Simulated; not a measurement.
# Cs4Br3Cl, a composed functional: a self-consistent calculation at fixed positions

Program: an electronic-structure code (development build), plane waves with its own PAW datasets. The cell is a crystal's, with a point defect. It was generated, and needn't be a real material.

## Input

Lengths are in Å, energies in eV and positions fractional. Keys for the starting density, mixing and convergence are left out.

```yaml
crystal:
  lattice:
    - [4.114841, 4.143614, -4.106636]
    - [-4.099421, 4.111731, 4.090174]
    - [4.128607, -0.000521, 4.119881]
  atoms:
    - { symbol: Cs, position: [0.003266, 0.015547, 0.97836] }
    - { symbol: Cs, position: [0.555491, 0.499601, 0.030931] }
    - { symbol: Cs, position: [0.750995, 0.233283, 0.480419] }
    - { symbol: Cs, position: [0.277122, 0.767847, 0.567112] }
    - { symbol: Br, position: [0.279971, 0.211911, 0.485861] }
    - { symbol: Cl, position: [0.730261, 0.774265, 0.533903] }
    - { symbol: Br, position: [0.506922, 0.015983, 0.00549] }
    - { symbol: Br, position: [0.042451, 0.525966, 0.997135] }
kpoints:
  mp_grid: { grid: [3, 3, 3], shift: [0.5, 0.5, 0.0] }
magnetization:
  spin_polarized: false
scf:
  occupations: { method: fermi_dirac }
  lower_state_search: "off"
hamiltonian:
  pseudopotentials: { kind: paw }
  xc:
    exchange: { pbe: { weight: 1.0, kappa: 1.101, mu: 0.1883 } }
    correlation: pbesol
basis:
  ecutwfc: 420
```

## Result

- Free energy: -32036.7989 eV per cell, -4004.5999 eV per atom (its zero depends on the PAW datasets)
- Energy extrapolated to zero smearing: -32036.7989 eV per cell
- Valence electrons: 64
- k-points at the start of the run: 14
- Spin: not polarised

Electrons near each atom are the smooth valence density's integral over a sphere (radii in Å: Cs 1.40, Br 1.40, Cl 1.28). The spheres may overlap, only waves up to 11 Å⁻¹ are summed, and the values aren't ionic charges.

| Atom | Electrons |
|---|---|
| Cs 1 | 6.71 |
| Cs 2 | 6.71 |
| Cs 3 | 6.72 |
| Cs 4 | 6.74 |
| Br 5 | 6.15 |
| Cl 6 | 6.23 |
| Br 7 | 6.15 |
| Br 8 | 6.13 |

Long-wave Fourier components of the smooth valence density, as its integral over the cell times exp(-iG·r), in electrons:

| h k l | d, Å | Re | Im |
|---|---|---|---|
| 1 0 0 | 6.744 | -2.85 | 1.27 |
| 0 1 0 | 6.709 | 3.92 | 0.04 |
| 0 0 1 | 5.833 | 0.25 | 2.16 |
| 1 -1 0 | 5.802 | -0.78 | -1.08 |
| 1 0 1 | 4.414 | 4.10 | 1.22 |
| 1 0 -1 | 4.409 | 0.91 | -1.74 |
| 0 1 -1 | 4.405 | 1.32 | -1.96 |
| 0 1 1 | 4.399 | -7.15 | 1.43 |
| 1 1 0 | 4.128 | 0.68 | -0.64 |
| 1 -1 1 | 4.118 | -0.34 | -2.20 |
| 1 -1 -1 | 4.109 | 1.44 | -0.44 |
| 2 -1 0 | 3.510 | -2.27 | 5.04 |
| 1 -2 0 | 3.495 | 3.30 | 0.76 |
| 2 0 0 | 3.372 | -1.41 | -3.08 |

This state isn't known to be the ground state.
